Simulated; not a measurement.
# Cu2O6C2H4, r2SCAN: a self-consistent calculation at fixed positions

Program: an electronic-structure code (development build), plane waves with its own PAW datasets. The cell is strained, with displaced atoms. It was generated, and needn't be a real material.

## Input

Lengths are in Å, energies in eV and positions fractional. Keys for the starting density, mixing and convergence are left out.

```yaml
crystal:
  lattice:
    - [3.197737, 0.019061, -0.008979]
    - [0.034751, 5.931939, 0.013838]
    - [-1.4748, 0.007852, 7.005759]
  atoms:
    - { symbol: Cu, position: [0.51798, 0.502647, 0.498427] }
    - { symbol: Cu, position: [0.486943, 0.98158, 0.501244] }
    - { symbol: O, position: [0.099014, 0.753778, 0.440311] }
    - { symbol: O, position: [0.92146, 0.253176, 0.553284] }
    - { symbol: O, position: [0.422883, 0.440612, 0.228177] }
    - { symbol: O, position: [0.580815, 0.931992, 0.768296] }
    - { symbol: O, position: [0.570982, 0.553414, 0.770595] }
    - { symbol: O, position: [0.423018, 0.062863, 0.229401] }
    - { symbol: C, position: [0.413691, 0.2508, 0.1499] }
    - { symbol: C, position: [0.59869, 0.753626, 0.853105] }
    - { symbol: H, position: [0.412003, 0.25165, 0.99217] }
    - { symbol: H, position: [0.591058, 0.754136, 0.000436] }
    - { symbol: H, position: [0.045057, 0.750043, 0.323459] }
    - { symbol: H, position: [0.960438, 0.245465, 0.682584] }
kpoints:
  mp_grid: { grid: [6, 3, 3], shift: [0.0, 0.5, 0.5] }
magnetization:
  spin_polarized: false
scf:
  occupations: { method: fermi_dirac }
  lower_state_search: "off"
hamiltonian:
  pseudopotentials: { kind: paw }
  xc: r2scan
basis:
  ecutwfc: 500
```

## Result

- Free energy: -17235.8978 eV per cell, -1231.1356 eV per atom (its zero depends on the PAW datasets)
- Energy extrapolated to zero smearing: -17235.7815 eV per cell
- Valence electrons: 86
- k-points at the start of the run: 28
- Spin: not polarised

Electrons near each atom are the smooth valence density's integral over a sphere (radii in Å: Cu 1.40, O 0.95, C 1.06, H 0.66). The spheres may overlap, only waves up to 11 Å⁻¹ are summed, and the values aren't ionic charges.

| Atom | Electrons |
|---|---|
| Cu 1 | 19.05 |
| Cu 2 | 19.13 |
| O 3 | 6.05 |
| O 4 | 5.90 |
| O 5 | 6.00 |
| O 6 | 6.08 |
| O 7 | 5.89 |
| O 8 | 6.00 |
| C 9 | 5.59 |
| C 10 | 5.56 |
| H 11 | 0.83 |
| H 12 | 0.91 |
| H 13 | 1.54 |
| H 14 | 1.23 |

Long-wave Fourier components of the smooth valence density, as its integral over the cell times exp(-iG·r), in electrons:

| h k l | d, Å | Re | Im |
|---|---|---|---|
| 0 0 1 | 7.002 | -38.3 | -0.22 |
| 0 1 0 | 5.932 | -0.27 | 2.25 |
| 0 1 1 | 4.536 | -7.51 | -2.03 |
| 0 1 -1 | 4.515 | 7.43 | -2.26 |
| 0 0 2 | 3.501 | 18.9 | 0.28 |
| 1 0 0 | 3.127 | -41.5 | 0.01 |
| 1 0 -1 | 3.107 | 28.2 | 0.04 |
| 0 1 2 | 3.021 | -12.3 | 1.39 |
| 0 1 -2 | 3.009 | 12.4 | 2.23 |
| 0 2 0 | 2.966 | 26.0 | 3.79 |
| 1 1 0 | 2.781 | -0.60 | -4.60 |
| 1 1 -1 | 2.764 | -17.8 | 5.50 |
| 1 -1 0 | 2.752 | 1.12 | -0.57 |
| 1 -1 -1 | 2.741 | 18.1 | 0.44 |

This state isn't known to be the ground state.
